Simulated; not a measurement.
# Sm2Te6, PBE: a self-consistent calculation at fixed positions

Program: an electronic-structure code (development build), plane waves with its own PAW datasets. The cell is strained, with displaced atoms. It was generated, and needn't be a real material.

## Input

Lengths are in Å, energies in eV and positions fractional. Keys for the starting density, mixing and convergence are left out.

```yaml
crystal:
  lattice:
    - [4.393327, 0.000124, 0.000127]
    - [2.196296, -13.011299, -0.000295]
    - [-0.000128, -0.000122, -4.406216]
  atoms:
    - { symbol: Sm, position: [0.169193, 0.663172, 0.751682] }
    - { symbol: Sm, position: [0.827959, 0.337795, 0.252421] }
    - { symbol: Te, position: [0.288613, 0.409665, 0.750159] }
    - { symbol: Te, position: [0.6995, 0.589915, 0.252061] }
    - { symbol: Te, position: [0.421332, 0.138819, 0.242285] }
    - { symbol: Te, position: [0.56682, 0.857269, 0.754393] }
    - { symbol: Te, position: [0.075991, 0.858363, 0.252815] }
    - { symbol: Te, position: [0.928857, 0.144063, 0.771539] }
kpoints:
  mp_grid: { grid: [4, 2, 4], shift: [0.0, 0.0, 0.5] }
magnetization:
  spin_polarized: false
scf:
  occupations: { method: fermi_dirac }
  lower_state_search: "off"
hamiltonian:
  pseudopotentials: { kind: paw }
  xc: pbe
basis:
  ecutwfc: 420
```

## Result

- Free energy: -58367.2378 eV per cell, -7295.9047 eV per atom (its zero depends on the PAW datasets)
- Energy extrapolated to zero smearing: -58366.4184 eV per cell
- Valence electrons: 128
- k-points at the start of the run: 16
- Spin: not polarised

Electrons near each atom are the smooth valence density's integral over a sphere (radii in Å: Sm 1.40, Te 1.40). The spheres may overlap, only waves up to 11 Å⁻¹ are summed, and the values aren't ionic charges.

| Atom | Electrons |
|---|---|
| Sm 1 | 13.62 |
| Sm 2 | 13.62 |
| Te 3 | 14.15 |
| Te 4 | 14.15 |
| Te 5 | 14.01 |
| Te 6 | 14.01 |
| Te 7 | 14.01 |
| Te 8 | 14.02 |

Long-wave Fourier components of the smooth valence density, as its integral over the cell times exp(-iG·r), in electrons:

| h k l | d, Å | Re | Im |
|---|---|---|---|
| 0 1 0 | 13.011 | -3.25 | 0.11 |
| 0 2 0 | 6.506 | -12.2 | 0.07 |
| 0 0 1 | 4.406 | 2.14 | -0.09 |
| 0 3 0 | 4.337 | -16.9 | -0.48 |
| 1 0 0 | 4.332 | 4.15 | -1.28 |
| 1 1 0 | 4.332 | 4.48 | -1.78 |
| 0 1 1 | 4.173 | -4.57 | -1.79 |
| 0 1 -1 | 4.173 | 7.69 | -1.09 |
| 1 -1 0 | 3.919 | -4.60 | 0.20 |
| 1 2 0 | 3.919 | -4.58 | 0.12 |
| 0 2 1 | 3.648 | -2.46 | -2.91 |
| 0 2 -1 | 3.648 | 1.45 | -0.94 |
| 1 -2 0 | 3.357 | -10.2 | -0.39 |
| 1 3 0 | 3.357 | -10.7 | 0.51 |

This state isn't known to be the ground state.
